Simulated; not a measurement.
# Ag6S8P2, PBE: a self-consistent calculation at fixed positions

Program: an electronic-structure code (development build), plane waves with its own PAW datasets. The cell matches entry 7706793 of the Crystallography Open Database, at 1.010 times its volume per atom.

## Input

Lengths are in Å, energies in eV and positions fractional. Keys for the starting density, mixing and convergence are left out.

```yaml
crystal:
  lattice:
    - [7.663618, 0.0, 0.0]
    - [0.0, 6.875515, 0.0]
    - [0.0, 0.0, 6.519137]
  atoms:
    - { symbol: Ag, position: [0.5, 0.6452, 0.3811] }
    - { symbol: Ag, position: [0.0, 0.3548, 0.8811] }
    - { symbol: Ag, position: [0.77154, 0.20168, 0.43117] }
    - { symbol: Ag, position: [0.72846, 0.79832, 0.93117] }
    - { symbol: Ag, position: [0.22846, 0.20168, 0.43117] }
    - { symbol: Ag, position: [0.27154, 0.79832, 0.93117] }
    - { symbol: S, position: [0.7809, 0.8416, 0.3091] }
    - { symbol: S, position: [0.7191, 0.1584, 0.8091] }
    - { symbol: S, position: [0.2191, 0.8416, 0.3091] }
    - { symbol: S, position: [0.2809, 0.1584, 0.8091] }
    - { symbol: S, position: [0.0, 0.6922, 0.7205] }
    - { symbol: S, position: [0.5, 0.3078, 0.2205] }
    - { symbol: S, position: [0.0, 0.421, 0.2782] }
    - { symbol: S, position: [0.5, 0.579, 0.7782] }
    - { symbol: P, position: [0.0, 0.6953, 0.4049] }
    - { symbol: P, position: [0.5, 0.3047, 0.9049] }
kpoints:
  mp_grid: { grid: [3, 3, 3], shift: [0.0, 0.0, 0.0] }
magnetization:
  spin_polarized: false
scf:
  occupations: { method: fermi_dirac }
  lower_state_search: "off"
hamiltonian:
  pseudopotentials: { kind: paw }
  xc: pbe
basis:
  ecutwfc: 420
```

## Result

- Free energy: -54274.0919 eV per cell, -3392.1307 eV per atom (its zero depends on the PAW datasets)
- Energy extrapolated to zero smearing: -54274.0916 eV per cell
- Valence electrons: 172
- k-points at the start of the run: 8
- Spin: not polarised

Electrons near each atom are the smooth valence density's integral over a sphere (radii in Å: Ag 1.40, S 1.32, P 1.39). The spheres may overlap, only waves up to 11 Å⁻¹ are summed, and the values aren't ionic charges.

| Atom | Electrons |
|---|---|
| Ag 1 | 18.00 |
| Ag 2 | 18.00 |
| Ag 3 | 18.04 |
| Ag 4 | 18.04 |
| Ag 5 | 18.04 |
| Ag 6 | 18.04 |
| S 7 | 5.50 |
| S 8 | 5.50 |
| S 9 | 5.50 |
| S 10 | 5.50 |
| S 11 | 5.50 |
| S 12 | 5.50 |
| S 13 | 5.51 |
| S 14 | 5.51 |
| P 15 | 5.52 |
| P 16 | 5.52 |

Long-wave Fourier components of the smooth valence density, as its integral over the cell times exp(-iG·r), in electrons:

| h k l | d, Å | Re | Im |
|---|---|---|---|
| 0 1 0 | 6.875 | -4.74 | 0.00 |
| 1 1 0 | 5.118 | 0.00 | -20.7 |
| 1 -1 0 | 5.118 | 0.00 | 20.7 |
| 1 0 1 | 4.966 | 5.88 | 11.4 |
| 1 0 -1 | 4.966 | 5.88 | -11.4 |
| 0 1 1 | 4.731 | -3.56 | 25.7 |
| 0 1 -1 | 4.731 | 3.56 | 25.7 |
| 1 1 1 | 4.026 | -13.0 | -10.1 |
| 1 1 -1 | 4.026 | -13.0 | 10.1 |
| 1 -1 1 | 4.026 | -13.0 | -10.1 |
| 1 -1 -1 | 4.026 | -13.0 | 10.1 |
| 2 0 0 | 3.832 | -21.3 | 0.00 |
| 0 2 0 | 3.438 | -61.8 | 0.00 |
| 2 1 0 | 3.347 | -47.4 | 0.00 |

This state isn't known to be the ground state.
